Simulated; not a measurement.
# Cu8Ag8Se8, r2SCAN: a self-consistent calculation at fixed positions

Program: an electronic-structure code (development build), plane waves with its own PAW datasets. The cell is strained, with displaced atoms. It was generated, and needn't be a real material.

## Input

Lengths are in Å, energies in eV and positions fractional. Keys for the starting density, mixing and convergence are left out.

```yaml
crystal:
  lattice:
    - [8.491186, -0.210453, 0.044946]
    - [-0.208659, 8.367511, -0.06119]
    - [0.034545, -0.047433, 6.310251]
  atoms:
    - { symbol: Cu, position: [0.137414, 0.385497, 0.111414] }
    - { symbol: Cu, position: [0.142639, 0.879539, 0.128067] }
    - { symbol: Cu, position: [0.626523, 0.378393, 0.105503] }
    - { symbol: Cu, position: [0.615408, 0.852475, 0.08075] }
    - { symbol: Cu, position: [0.371612, 0.116913, 0.889096] }
    - { symbol: Cu, position: [0.383153, 0.637217, 0.932044] }
    - { symbol: Cu, position: [0.871867, 0.128277, 0.882043] }
    - { symbol: Cu, position: [0.865421, 0.5952, 0.900857] }
    - { symbol: Ag, position: [0.119, 0.133645, 0.430936] }
    - { symbol: Ag, position: [0.127417, 0.632365, 0.43139] }
    - { symbol: Ag, position: [0.630132, 0.111715, 0.464278] }
    - { symbol: Ag, position: [0.619431, 0.643334, 0.448001] }
    - { symbol: Ag, position: [0.376928, 0.371498, 0.546847] }
    - { symbol: Ag, position: [0.370765, 0.880939, 0.537752] }
    - { symbol: Ag, position: [0.846774, 0.36679, 0.530301] }
    - { symbol: Ag, position: [0.862175, 0.882506, 0.539527] }
    - { symbol: Se, position: [0.119428, 0.127753, 0.859333] }
    - { symbol: Se, position: [0.112598, 0.616155, 0.884274] }
    - { symbol: Se, position: [0.611848, 0.113421, 0.905993] }
    - { symbol: Se, position: [0.639837, 0.623398, 0.857268] }
    - { symbol: Se, position: [0.395951, 0.371573, 0.14016] }
    - { symbol: Se, position: [0.375488, 0.856595, 0.133124] }
    - { symbol: Se, position: [0.858682, 0.380211, 0.139331] }
    - { symbol: Se, position: [0.875154, 0.857042, 0.137367] }
kpoints:
  mp_grid: { grid: [2, 2, 3], shift: [0.0, 0.5, 0.5] }
magnetization:
  spin_polarized: false
scf:
  occupations: { method: gaussian, width: 0.013 }
  lower_state_search: "off"
hamiltonian:
  pseudopotentials: { kind: paw }
  xc: r2scan
basis:
  ecutwfc: 500
```

## Result

- Free energy: -157696.4360 eV per cell, -6570.6848 eV per atom (its zero depends on the PAW datasets)
- Energy extrapolated to zero smearing: -157696.4360 eV per cell
- Valence electrons: 432
- k-points at the start of the run: 6
- Spin: not polarised

Electrons near each atom are the smooth valence density's integral over a sphere (radii in Å: Cu 1.40, Ag 1.40, Se 1.40). The spheres may overlap, only waves up to 11 Å⁻¹ are summed, and the values aren't ionic charges.

| Atom | Electrons |
|---|---|
| Cu 1 | 18.74 |
| Cu 2 | 19.09 |
| Cu 3 | 19.65 |
| Cu 4 | 19.17 |
| Cu 5 | 19.11 |
| Cu 6 | 18.93 |
| Cu 7 | 18.88 |
| Cu 8 | 19.50 |
| Ag 9 | 17.88 |
| Ag 10 | 17.86 |
| Ag 11 | 17.90 |
| Ag 12 | 17.95 |
| Ag 13 | 17.91 |
| Ag 14 | 17.96 |
| Ag 15 | 17.99 |
| Ag 16 | 17.94 |
| Se 17 | 15.46 |
| Se 18 | 15.40 |
| Se 19 | 15.56 |
| Se 20 | 15.74 |
| Se 21 | 15.71 |
| Se 22 | 15.96 |
| Se 23 | 15.66 |
| Se 24 | 15.29 |

Long-wave Fourier components of the smooth valence density, as the integral over the cell of the density times exp(-iG·r), in electrons:

| h k l | d, Å | Re | Im |
|---|---|---|---|
| 1 0 0 | 8.483 | -8.72 | 5.31 |
| 0 1 0 | 8.359 | -1.83 | 3.91 |
| 0 0 1 | 6.309 | 60.7 | -13.8 |
| 1 -1 0 | 6.107 | -3.76 | -1.18 |
| 1 1 0 | 5.812 | -0.22 | -11.6 |
| 1 0 1 | 5.088 | -14.3 | -2.56 |
| 0 1 -1 | 5.071 | -17.3 | -2.19 |
| 1 0 -1 | 5.038 | 3.69 | -0.63 |
| 0 1 1 | 5.001 | -1.96 | 11.9 |
| 1 -1 1 | 4.428 | -7.59 | -0.42 |
| 1 -1 -1 | 4.349 | -4.50 | -4.71 |
| 1 1 -1 | 4.281 | -7.48 | 3.63 |
| 1 1 1 | 4.268 | -0.75 | -15.5 |
| 2 0 0 | 4.242 | -10.1 | -0.76 |

This state isn't known to be the ground state.
